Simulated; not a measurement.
# Pr2Co2SiC, PBE: a self-consistent calculation at fixed positions

Program: an electronic-structure code (development build), plane waves with its own PAW datasets. The cell is strained, with displaced atoms. It was generated, and needn't be a real material.

## Input

Lengths are in Å, energies in eV and positions fractional. Keys for the starting density, mixing and convergence are left out.

```yaml
crystal:
  lattice:
    - [-1.961028, 3.015866, 4.462341]
    - [3.946873, -0.003378, 0.013346]
    - [1.955874, 2.966344, -4.430995]
  atoms:
    - { symbol: Pr, position: [0.309506, 0.815447, 0.692509] }
    - { symbol: Pr, position: [0.69911, 0.195553, 0.309613] }
    - { symbol: Co, position: [0.800532, 0.515217, 0.795032] }
    - { symbol: Co, position: [0.204344, 0.504638, 0.200214] }
    - { symbol: Si, position: [0.001141, 0.00658, 0.996488] }
    - { symbol: C, position: [0.498742, 0.509108, 0.499534] }
kpoints:
  mp_grid: { grid: [4, 5, 4], shift: [0.0, 0.5, 0.0] }
magnetization:
  spin_polarized: false
scf:
  occupations: { method: fermi_dirac }
  lower_state_search: "off"
hamiltonian:
  pseudopotentials: { kind: paw }
  xc: pbe
basis:
  ecutwfc: 420
```

## Result

- Free energy: -25010.0878 eV per cell, -4168.3480 eV per atom (its zero depends on the PAW datasets)
- Energy extrapolated to zero smearing: -25009.6385 eV per cell
- Valence electrons: 68
- k-points at the start of the run: 42
- Spin: not polarised

Electrons near each atom are the smooth valence density's integral over a sphere (radii in Å: Pr 1.40, Co 1.39, Si 1.40, C 1.06). The spheres may overlap, only waves up to 11 Å⁻¹ are summed, and the values aren't ionic charges.

| Atom | Electrons |
|---|---|
| Pr 1 | 10.49 |
| Pr 2 | 10.48 |
| Co 3 | 17.36 |
| Co 4 | 17.36 |
| Si 5 | 3.60 |
| C 6 | 4.01 |

Long-wave Fourier components of the smooth valence density, as its integral over the cell times exp(-iG·r), in electrons:

| h k l | d, Å | Re | Im |
|---|---|---|---|
| 1 0 0 | 4.990 | 1.97 | -0.01 |
| 0 0 1 | 4.942 | 1.48 | 0.23 |
| 1 0 -1 | 4.453 | 22.1 | -0.68 |
| 0 1 0 | 3.617 | -23.4 | 1.63 |
| 1 -1 -1 | 3.599 | -23.9 | -0.97 |
| 1 -1 0 | 3.297 | -15.7 | -0.21 |
| 0 1 1 | 3.292 | -17.3 | 0.76 |
| 1 0 1 | 2.991 | -6.21 | -0.33 |
| 2 0 -1 | 2.670 | 13.9 | -0.76 |
| 1 1 0 | 2.662 | 1.96 | 0.04 |
| 2 -1 -1 | 2.650 | 3.52 | -0.05 |
| 0 1 -1 | 2.650 | 3.37 | 0.12 |
| 1 0 -2 | 2.648 | 13.5 | -0.46 |
| 1 -1 -2 | 2.633 | 2.10 | 0.13 |

This state isn't known to be the ground state.
